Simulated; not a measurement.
# SnMnCo2, PBE: a self-consistent calculation at fixed positions

Program: an electronic-structure code (development build), plane waves with its own PAW datasets. The cell is strained, with displaced atoms. It was generated, and needn't be a real material.

## Input

Lengths are in Å, energies in eV and positions fractional. Keys for the starting density, mixing and convergence are left out.

```yaml
crystal:
  lattice:
    - [-0.028083, 2.940689, 3.004743]
    - [2.950984, -0.004201, 2.980861]
    - [3.019867, 2.985691, -0.073085]
  atoms:
    - { symbol: Sn, position: [0.462341, 0.532608, 0.473822] }
    - { symbol: Mn, position: [0.017298, 0.006874, 0.954764] }
    - { symbol: Co, position: [0.191415, 0.314385, 0.233545] }
    - { symbol: Co, position: [0.777713, 0.75604, 0.751103] }
kpoints:
  mp_grid: { grid: [5, 5, 5], shift: [0.5, 0.0, 0.0] }
magnetization:
  spin_polarized: false
scf:
  occupations: { method: fermi_dirac }
  lower_state_search: "off"
hamiltonian:
  pseudopotentials: { kind: paw }
  xc: pbe
basis:
  ecutwfc: 420
```

## Result

- Free energy: -20173.9152 eV per cell, -5043.4788 eV per atom (its zero depends on the PAW datasets)
- Energy extrapolated to zero smearing: -20173.7342 eV per cell
- Valence electrons: 63
- k-points at the start of the run: 63
- Spin: not polarised

Electrons near each atom are the smooth valence density's integral over a sphere (radii in Å: Sn 1.40, Mn 1.40, Co 1.39). The spheres may overlap, only waves up to 11 Å⁻¹ are summed, and the values aren't ionic charges.

| Atom | Electrons |
|---|---|
| Sn 1 | 12.65 |
| Mn 2 | 14.63 |
| Co 3 | 16.95 |
| Co 4 | 16.97 |

Long-wave Fourier components of the smooth valence density, as the integral over the cell of the density times exp(-iG·r), in electrons:

| h k l | d, Å | Re | Im |
|---|---|---|---|
| 0 0 1 | 3.533 | 3.30 | 1.75 |
| 1 0 0 | 3.463 | 9.58 | -2.67 |
| 0 1 0 | 3.427 | -2.47 | 2.45 |
| 1 1 1 | 3.421 | -1.59 | 0.00 |
| 1 1 0 | 3.028 | -6.53 | 1.82 |
| 0 1 1 | 2.998 | -6.44 | 6.53 |
| 1 0 1 | 2.965 | -5.93 | 1.54 |
| 1 0 -1 | 2.165 | 33.1 | -1.70 |
| 0 1 -1 | 2.136 | 31.7 | -9.83 |
| 1 1 2 | 2.122 | 32.2 | 4.62 |
| 2 1 1 | 2.102 | 31.1 | 2.87 |
| 1 2 1 | 2.097 | 32.3 | -5.18 |
| 1 -1 0 | 2.094 | 29.7 | 7.42 |
| 1 1 -1 | 1.848 | 2.17 | -2.39 |

This state isn't known to be the ground state. Spin polarisation was switched off, and a magnetic state may lie much lower.
